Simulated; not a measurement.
# PbF6V, LDA with spin-orbit coupling: a self-consistent calculation at fixed positions

Program: an electronic-structure code (development build), plane waves with its own PAW datasets. The cell is a known structure type with other elements put in, then strained and with its atoms displaced. It was generated, and needn't be a real material.

## Input

Lengths are in Å, energies in eV and positions fractional. Keys for the starting density, mixing and convergence are left out.

```yaml
crystal:
  lattice:
    - [2.347203, 4.645255, 0.078398]
    - [-2.532087, 4.751998, -0.082726]
    - [0.207495, -3.134676, 4.641378]
  atoms:
    - { symbol: Pb, position: [0.491977, 0.507697, 0.489507] }
    - { symbol: F, position: [0.238821, 0.61803, 0.770029] }
    - { symbol: F, position: [0.896968, 0.235408, 0.75364] }
    - { symbol: F, position: [0.607274, 0.897704, 0.758029] }
    - { symbol: F, position: [0.771155, 0.365534, 0.243743] }
    - { symbol: F, position: [0.099552, 0.76487, 0.23678] }
    - { symbol: F, position: [0.372709, 0.084229, 0.22711] }
    - { symbol: V, position: [0.992603, 0.006366, 0.991718], spin: 2, spin_axis: [0.45094, 0.89243, 0.01506] }
kpoints:
  mp_grid: { grid: [4, 5, 4], shift: [0.5, 0.5, 0.0] }
magnetization:
  noncollinear: true
  spin_orbit: true
scf:
  occupations: { method: cold, width: 0.0521 }
hamiltonian:
  pseudopotentials: { kind: paw_fr }
  xc: lda
basis:
  ecutwfc: 420
```

## Result

- Free energy: -19263.2992 eV per cell, -2407.9124 eV per atom (its zero depends on the PAW datasets)
- Energy extrapolated to zero smearing: -19263.2989 eV per cell
- Valence electrons: 69
- k-points at the start of the run: 80
- Spin: spinor wavefunctions
- Total spin moment of the cell: about (0.2, 1.1, 0.1) μB

Electrons near each atom are the smooth valence density's integral over a sphere (radii in Å: Pb 1.40, F 0.96, V 1.40). The spheres may overlap, only waves up to 11 Å⁻¹ are summed, and the values aren't ionic charges. The spin moments are the program's own, under a smooth weight round each atom that overlaps its neighbours', so an atom can show some of a neighbour's spin and they needn't add up to the total.

| Atom | Electrons | Spin moment (x, y, z), μB |
|---|---|---|
| Pb 1 | 12.40 | -0.01, -0.07, 0.00 |
| F 2 | 6.74 | 0.01, 0.05, 0.00 |
| F 3 | 6.69 | 0.01, 0.04, 0.00 |
| F 4 | 6.70 | 0.01, 0.03, 0.00 |
| F 5 | 6.79 | 0.01, 0.07, 0.00 |
| F 6 | 6.71 | 0.01, 0.02, 0.00 |
| F 7 | 6.68 | 0.01, 0.06, 0.00 |
| V 8 | 13.25 | 0.20, 1.16, 0.06 |

Long-wave Fourier components of the smooth valence density, as its integral over the cell times exp(-iG·r), in electrons:

| h k l | d, Å | Re | Im |
|---|---|---|---|
| 0 0 1 | 4.633 | 2.95 | -0.10 |
| 1 1 -1 | 4.447 | 2.00 | 1.03 |
| 1 0 0 | 4.131 | 2.20 | -0.58 |
| 0 1 0 | 4.125 | 3.01 | 0.21 |
| 1 1 0 | 3.893 | 22.5 | -1.09 |
| 0 1 -1 | 3.817 | 21.8 | -0.66 |
| 1 0 -1 | 3.538 | 20.6 | -0.34 |
| 1 1 -2 | 2.792 | 12.1 | -1.54 |
| 1 0 1 | 2.768 | 11.5 | -0.30 |
| 1 2 -1 | 2.684 | -0.54 | -2.06 |
| 0 1 1 | 2.653 | 11.6 | -0.03 |
| 2 1 -1 | 2.585 | 0.36 | -1.17 |
| 1 -1 0 | 2.434 | -1.79 | 1.72 |
| 0 1 -2 | 2.413 | 0.10 | 1.46 |

This state isn't known to be the ground state.
